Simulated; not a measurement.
# Fe2V4O8, PBE +U: a self-consistent calculation at fixed positions

Program: an electronic-structure code (development build), plane waves with its own PAW datasets. The cell is strained, with displaced atoms. It was generated, and needn't be a real material.

## Input

Lengths are in Å, energies in eV and positions fractional. Keys for the starting density, mixing and convergence are left out.

```yaml
crystal:
  lattice:
    - [0.023832, 4.320324, 4.278073]
    - [4.178788, 0.03486, 4.267044]
    - [4.16375, 4.294256, 0.049899]
  atoms:
    - { symbol: Fe, position: [0.984071, 0.020368, 0.98449], spin: 4.0 }
    - { symbol: Fe, position: [0.222188, 0.242364, 0.299467], spin: 4.0 }
    - { symbol: V, position: [0.612414, 0.625868, 0.623699], spin: 2.0 }
    - { symbol: V, position: [0.14635, 0.591472, 0.640515], spin: 2.0 }
    - { symbol: V, position: [0.635685, 0.606587, 0.132826], spin: 2.0 }
    - { symbol: V, position: [0.618627, 0.135324, 0.622904], spin: 2.0 }
    - { symbol: O, position: [0.402494, 0.347708, 0.381804] }
    - { symbol: O, position: [0.373062, 0.875252, 0.85686] }
    - { symbol: O, position: [0.382809, 0.372681, 0.854412] }
    - { symbol: O, position: [0.885416, 0.40006, 0.857228] }
    - { symbol: O, position: [0.812778, 0.410688, 0.373546] }
    - { symbol: O, position: [0.829647, 0.882405, 0.856332] }
    - { symbol: O, position: [0.388473, 0.844068, 0.368011] }
    - { symbol: O, position: [0.862569, 0.886971, 0.394757] }
kpoints:
  mp_grid: { grid: [4, 4, 4], shift: [0.0, 0.5, 0.0] }
magnetization:
  spin_polarized: true
scf:
  occupations: { method: fermi_dirac }
  lower_state_search: full
hamiltonian:
  pseudopotentials: { kind: paw }
  xc: pbe
  hubbard:
    projectors: all-electron-ortho-atomic
    sites:
      - { species: Fe, l: d, u_eff: 6.74 }
      - { species: V, l: d, u_eff: 6.67 }
basis:
  ecutwfc: 420
```

## Result

- Free energy: -25136.3669 eV per cell, -1795.4548 eV per atom (its zero depends on the PAW datasets)
- Energy extrapolated to zero smearing: -25136.3669 eV per cell
- Valence electrons: 132
- k-points at the start of the run: 32
- Spin: collinear
- Total spin moment of the cell: about 4.0 μB

Electrons near each atom are the smooth valence density's integral over a sphere (radii in Å: Fe 1.40, V 1.40, O 0.95). The spheres may overlap, only waves up to 11 Å⁻¹ are summed, and the values aren't ionic charges. The spin moments are the program's own, from other spheres that don't overlap.

| Atom | Electrons | Spin moment, μB |
|---|---|---|
| Fe 1 | 15.92 | 3.19 |
| Fe 2 | 15.69 | 3.20 |
| V 3 | 12.51 | -1.52 |
| V 4 | 12.56 | -1.51 |
| V 5 | 12.96 | 1.43 |
| V 6 | 13.03 | -1.48 |
| O 7 | 5.85 | 0.04 |
| O 8 | 5.77 | 0.03 |
| O 9 | 5.82 | 0.04 |
| O 10 | 5.86 | 0.03 |
| O 11 | 5.92 | 0.01 |
| O 12 | 5.81 | 0.03 |
| O 13 | 5.81 | 0.03 |
| O 14 | 5.74 | 0.06 |

Long-wave Fourier components of the smooth valence density, as the integral over the cell of the density times exp(-iG·r), in electrons:

| h k l | d, Å | Re | Im |
|---|---|---|---|
| 1 1 1 | 4.927 | -4.21 | -3.43 |
| 1 0 0 | 4.890 | -4.49 | 4.79 |
| 0 1 0 | 4.875 | -4.08 | -2.32 |
| 0 0 1 | 4.851 | -7.51 | 5.56 |
| 1 0 1 | 4.290 | 6.76 | 4.04 |
| 1 1 0 | 4.247 | 0.27 | -3.10 |
| 0 1 1 | 4.159 | 1.66 | 3.19 |
| 2 1 1 | 3.040 | 24.5 | -2.82 |
| 0 1 -1 | 2.997 | 21.3 | 2.58 |
| 1 1 2 | 2.989 | 22.0 | -2.54 |
| 1 2 1 | 2.985 | 22.9 | -0.98 |
| 1 -1 0 | 2.983 | 23.0 | 3.57 |
| 1 0 -1 | 2.958 | 21.5 | 3.95 |
| 2 1 2 | 2.591 | 18.4 | -19.8 |

This state isn't known to be the ground state.
